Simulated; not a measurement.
# La2Mg3Tl3, r2SCAN: a self-consistent calculation at fixed positions

Program: an electronic-structure code (development build), plane waves with its own PAW datasets. The cell is a crystal's, with a point defect. It was generated, and needn't be a real material.

## Input

Lengths are in Å, energies in eV and positions fractional. Keys for the starting density, mixing and convergence are left out.

```yaml
crystal:
  lattice:
    - [7.534862, 0.000629, -0.003966]
    - [-3.766886, 6.527936, 0.007659]
    - [-0.002426, 0.004009, 4.609484]
  atoms:
    - { symbol: La, position: [0.396696, 0.999338, 0.024257] }
    - { symbol: La, position: [0.001932, 0.417897, 0.988192] }
    - { symbol: Mg, position: [0.747603, 0.00029, 0.502515] }
    - { symbol: Mg, position: [0.249619, 0.257353, 0.482208] }
    - { symbol: Mg, position: [0.00455, 0.760763, 0.565681] }
    - { symbol: Tl, position: [0.986096, 0.981447, 0.013951] }
    - { symbol: Tl, position: [0.706199, 0.347463, 0.499084] }
    - { symbol: Tl, position: [0.333768, 0.694429, 0.512596] }
kpoints:
  mp_grid: { grid: [3, 3, 4], shift: [0.0, 0.0, 0.5] }
magnetization:
  spin_polarized: false
scf:
  occupations: { method: fermi_dirac }
  lower_state_search: "off"
hamiltonian:
  pseudopotentials: { kind: paw }
  xc: r2scan
basis:
  ecutwfc: 500
```

## Result

- Free energy: -52684.8530 eV per cell, -6585.6066 eV per atom (its zero depends on the PAW datasets)
- Energy extrapolated to zero smearing: -52684.7553 eV per cell
- Valence electrons: 91
- k-points at the start of the run: 18
- Spin: not polarised

Electrons near each atom are the smooth valence density's integral over a sphere (radii in Å: La 1.40, Mg 1.40, Tl 1.40). The spheres may overlap, only waves up to 11 Å⁻¹ are summed, and the values aren't ionic charges.

| Atom | Electrons |
|---|---|
| La 1 | 8.26 |
| La 2 | 8.26 |
| Mg 3 | 8.97 |
| Mg 4 | 8.85 |
| Mg 5 | 9.05 |
| Tl 6 | 11.52 |
| Tl 7 | 11.51 |
| Tl 8 | 11.53 |

Long-wave Fourier components of the smooth valence density, as its integral over the cell times exp(-iG·r), in electrons:

| h k l | d, Å | Re | Im |
|---|---|---|---|
| 0 1 0 | 6.528 | 11.2 | -1.51 |
| 1 0 0 | 6.527 | 13.1 | -3.45 |
| 1 -1 0 | 6.526 | -8.06 | -0.81 |
| 0 0 1 | 4.609 | -20.4 | 1.88 |
| 1 1 0 | 3.769 | 8.69 | 7.11 |
| 0 1 1 | 3.768 | 4.67 | -3.79 |
| 1 -2 0 | 3.768 | 14.8 | 7.62 |
| 1 -1 -1 | 3.768 | 0.84 | -0.09 |
| 2 -1 0 | 3.767 | 14.3 | -9.09 |
| 1 0 -1 | 3.765 | 9.88 | -6.38 |
| 1 0 1 | 3.765 | 8.52 | -0.09 |
| 0 1 -1 | 3.762 | 13.4 | -0.21 |
| 1 -1 1 | 3.762 | 4.39 | -3.30 |
| 0 2 0 | 3.264 | -1.29 | 9.46 |

This state isn't known to be the ground state.
